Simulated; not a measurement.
# Fe2Cs2S4, revPBE +U with spin-orbit coupling: a self-consistent calculation at fixed positions

Program: an electronic-structure code (development build), plane waves with its own PAW datasets. The cell is a known structure type with other elements put in, then strained and with its atoms displaced. It was generated, and needn't be a real material.

## Input

Lengths are in Å, energies in eV and positions fractional. Keys for the starting density, mixing and convergence are left out.

```yaml
crystal:
  lattice:
    - [3.582318, 5.814694, 0.000847]
    - [3.581453, -5.814161, 0.001105]
    - [2.019207, 0.000261, -5.000161]
  atoms:
    - { symbol: Fe, position: [0.99024, 0.006649, 0.741441], spin: 4, spin_axis: [0.37445, 5.0e-05, -0.92725] }
    - { symbol: Fe, position: [0.036322, 0.036389, 0.259623], spin: 4, spin_axis: [0.37445, 5.0e-05, -0.92725] }
    - { symbol: Cs, position: [0.33853, 0.630376, 0.753009] }
    - { symbol: Cs, position: [0.603489, 0.318095, 0.272293] }
    - { symbol: S, position: [0.283699, 0.104859, 0.939474] }
    - { symbol: S, position: [0.890537, 0.702895, 0.578158] }
    - { symbol: S, position: [0.699044, 0.887659, 0.119238] }
    - { symbol: S, position: [0.135748, 0.338687, 0.380571] }
kpoints:
  mp_grid: { grid: [3, 3, 4], shift: [0.5, 0.5, 0.5] }
magnetization:
  noncollinear: true
  spin_orbit: true
scf:
  occupations: { method: cold, width: 0.2526 }
hamiltonian:
  pseudopotentials: { kind: paw_fr }
  xc: revpbe
  hubbard:
    projectors: all-electron-ortho-atomic
    sites: [{ species: Fe, l: d, u_eff: 4.07 }]
basis:
  ecutwfc: 420
```

## Result

- Free energy: -23950.6637 eV per cell, -2993.8330 eV per atom (its zero depends on the PAW datasets)
- Energy extrapolated to zero smearing: -23950.6637 eV per cell
- Valence electrons: 74
- k-points at the start of the run: 36
- Spin: spinor wavefunctions
- Total spin moment of the cell: about (0.0, 0.0, 0.0) μB

Electrons near each atom are the smooth valence density's integral over a sphere (radii in Å: Fe 1.40, Cs 1.40, S 1.32). The spheres may overlap, only waves up to 11 Å⁻¹ are summed, and the values aren't ionic charges. The spin moments are the program's own, under a smooth weight round each atom that overlaps its neighbours', so an atom can show some of a neighbour's spin and they needn't add up to the total.

| Atom | Electrons | Spin moment (x, y, z), μB |
|---|---|---|
| Fe 1 | 15.62 | -2.00, -2.47, 1.00 |
| Fe 2 | 16.26 | 1.88, 2.32, -0.94 |
| Cs 3 | 6.74 | 0.00, 0.00, 0.00 |
| Cs 4 | 6.74 | 0.00, 0.00, 0.00 |
| S 5 | 5.67 | 0.11, 0.14, -0.06 |
| S 6 | 5.41 | 0.01, 0.01, 0.00 |
| S 7 | 5.37 | -0.03, -0.03, 0.02 |
| S 8 | 5.49 | 0.04, 0.04, -0.02 |

Eigenvalues of the Hubbard occupation matrices (spin and orbital together):

- Fe 1 3d: 0.11 0.17 0.26 0.39 0.47 0.97 0.98 0.99 0.99 1.00
- Fe 2 3d: 0.14 0.18 0.35 0.43 0.46 0.94 0.97 0.98 0.98 0.99

Long-wave Fourier components of the smooth valence density, as its integral over the cell times exp(-iG·r), in electrons:

| h k l | d, Å | Re | Im |
|---|---|---|---|
| 1 -1 0 | 5.814 | 32.7 | 1.73 |
| 1 0 0 | 5.769 | 24.1 | -4.63 |
| 0 1 0 | 5.768 | 24.7 | -4.26 |
| 0 0 1 | 5.001 | -2.06 | -2.37 |
| 1 0 1 | 4.588 | -3.07 | 0.60 |
| 0 1 1 | 4.587 | -5.76 | -1.56 |
| 1 -1 1 | 3.792 | -3.14 | -0.24 |
| 1 -1 -1 | 3.791 | 1.40 | 1.15 |
| 1 1 1 | 3.419 | -5.17 | 1.67 |
| 2 -1 0 | 3.348 | 29.1 | -0.23 |
| 1 -2 0 | 3.348 | 29.6 | 2.38 |
| 1 1 0 | 3.322 | 18.6 | -1.77 |
| 1 0 -1 | 3.287 | -8.28 | -2.24 |
| 0 1 -1 | 3.287 | 14.0 | 0.45 |

This state isn't known to be the ground state.
